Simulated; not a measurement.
# USe, a composed functional: a self-consistent calculation at fixed positions

Program: an electronic-structure code (development build), plane waves with its own PAW datasets. The cell is a known structure type with other elements put in, at an estimated volume. It was generated, and needn't be a real material.

## Input

Lengths are in Å, energies in eV and positions fractional. Keys for the starting density, mixing and convergence are left out.

```yaml
crystal:
  lattice:
    - [0.0, 2.931121, 2.931121]
    - [2.931121, 0.0, 2.931121]
    - [2.931121, 2.931121, 0.0]
  atoms:
    - { symbol: U, position: [0.0, 0.0, 0.0] }
    - { symbol: Se, position: [0.5, 0.5, 0.5] }
kpoints:
  mp_grid: { grid: [5, 5, 5], shift: [0.0, 0.0, 0.0] }
magnetization:
  spin_polarized: false
scf:
  occupations: { method: fermi_dirac, width: 0.0562 }
  lower_state_search: "off"
hamiltonian:
  pseudopotentials: { kind: paw }
  xc:
    exchange: { pbe: { weight: 1.0, kappa: 0.873, mu: 0.1791 } }
    correlation: pbesol
basis:
  ecutwfc: 420
```

## Result

- Free energy: -19483.7496 eV per cell, -9741.8748 eV per atom (its zero depends on the PAW datasets)
- Energy extrapolated to zero smearing: -19483.6902 eV per cell
- Valence electrons: 30
- k-points at the start of the run: 10
- Spin: not polarised

Electrons near each atom are the smooth valence density's integral over a sphere (radii in Å: U 1.40, Se 1.40). The spheres may overlap, only waves up to 11 Å⁻¹ are summed, and the values aren't ionic charges.

| Atom | Electrons |
|---|---|
| U 1 | 10.91 |
| Se 2 | 15.26 |

Long-wave Fourier components of the smooth valence density, as the integral over the cell of the density times exp(-iG·r), in electrons:

| h k l | d, Å | Re | Im |
|---|---|---|---|
| 0 0 1 | 3.385 | -5.15 | 0.00 |
| 0 1 0 | 3.385 | -5.15 | 0.00 |
| 1 0 0 | 3.385 | -5.15 | 0.00 |
| 1 1 1 | 3.385 | -5.15 | 0.00 |
| 0 1 1 | 2.931 | 15.9 | 0.00 |
| 1 0 1 | 2.931 | 15.9 | 0.00 |
| 1 1 0 | 2.931 | 15.9 | 0.00 |
| 1 2 1 | 2.073 | 10.4 | 0.00 |
| 2 1 1 | 2.073 | 10.4 | 0.00 |
| 0 1 -1 | 2.073 | 10.4 | 0.00 |
| 1 0 -1 | 2.073 | 10.4 | 0.00 |
| 1 1 2 | 2.073 | 10.4 | 0.00 |
| 1 -1 0 | 2.073 | 10.4 | 0.00 |
| 0 1 2 | 1.768 | -5.53 | 0.00 |

This state isn't known to be the ground state.
